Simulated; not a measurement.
# Nb2B2O8, a composed functional: a self-consistent calculation at fixed positions

Program: an electronic-structure code (development build), plane waves with its own PAW datasets. The cell is strained, with displaced atoms. It was generated, and needn't be a real material.

## Input

Lengths are in Å, energies in eV and positions fractional. Keys for the starting density, mixing and convergence are left out.

```yaml
crystal:
  lattice:
    - [-3.225793, 3.212306, 2.835893]
    - [3.219193, -3.208926, 2.824567]
    - [3.231793, 3.214925, -2.832057]
  atoms:
    - { symbol: Nb, position: [0.881303, 0.127882, 0.758308] }
    - { symbol: Nb, position: [0.096064, 0.852968, 0.236044] }
    - { symbol: B, position: [0.625212, 0.385249, 0.233749] }
    - { symbol: B, position: [0.345644, 0.610819, 0.72381] }
    - { symbol: O, position: [0.256846, 0.201666, 0.089435] }
    - { symbol: O, position: [0.202501, 0.637755, 0.927833] }
    - { symbol: O, position: [0.640608, 0.235082, 0.45141] }
    - { symbol: O, position: [0.222527, 0.271994, 0.601123] }
    - { symbol: O, position: [0.715223, 0.819016, 0.935315] }
    - { symbol: O, position: [0.793851, 0.718577, 0.431675] }
    - { symbol: O, position: [0.371064, 0.776468, 0.59185] }
    - { symbol: O, position: [0.810006, 0.394925, 0.082999] }
kpoints:
  mp_grid: { grid: [4, 4, 4], shift: [0.5, 0.0, 0.5] }
magnetization:
  spin_polarized: false
scf:
  occupations: { method: fermi_dirac, width: 0.0574 }
  lower_state_search: "off"
hamiltonian:
  pseudopotentials: { kind: paw }
  xc:
    exchange: { pbe: { weight: 1.0, kappa: 0.871, mu: 0.1227 } }
    correlation: lda
basis:
  ecutwfc: 420
```

## Result

- Free energy: -13926.7511 eV per cell, -1160.5626 eV per atom (its zero depends on the PAW datasets)
- Energy extrapolated to zero smearing: -13926.7511 eV per cell
- Valence electrons: 80
- k-points at the start of the run: 32
- Spin: not polarised

Electrons near each atom are the smooth valence density's integral over a sphere (radii in Å: Nb 1.40, B 1.15, O 0.95). The spheres may overlap, only waves up to 11 Å⁻¹ are summed, and the values aren't ionic charges.

| Atom | Electrons |
|---|---|
| Nb 1 | 11.33 |
| Nb 2 | 11.38 |
| B 3 | 4.57 |
| B 4 | 5.42 |
| O 5 | 5.80 |
| O 6 | 5.81 |
| O 7 | 5.72 |
| O 8 | 5.82 |
| O 9 | 5.79 |
| O 10 | 5.86 |
| O 11 | 6.00 |
| O 12 | 5.92 |

Long-wave Fourier components of the smooth valence density, as the integral over the cell of the density times exp(-iG·r), in electrons:

| h k l | d, Å | Re | Im |
|---|---|---|---|
| 0 0 1 | 4.557 | 1.23 | 1.25 |
| 1 -1 0 | 4.549 | 1.28 | 0.07 |
| 1 0 -1 | 4.260 | 7.01 | 1.27 |
| 1 0 0 | 4.250 | 8.92 | 0.63 |
| 0 1 0 | 4.250 | 4.57 | 1.13 |
| 0 1 -1 | 4.245 | -6.03 | -0.59 |
| 1 -1 -1 | 3.225 | 23.8 | 2.50 |
| 1 -1 1 | 3.214 | -24.8 | 0.20 |
| 1 1 -1 | 2.830 | -1.64 | -1.51 |
| 1 0 -2 | 2.572 | 3.50 | 2.26 |
| 2 -1 -1 | 2.570 | -2.67 | -0.03 |
| 0 1 1 | 2.569 | 0.13 | 2.05 |
| 1 0 1 | 2.566 | 6.13 | -2.39 |
| 0 1 -2 | 2.566 | 2.75 | 0.31 |

This state isn't known to be the ground state.
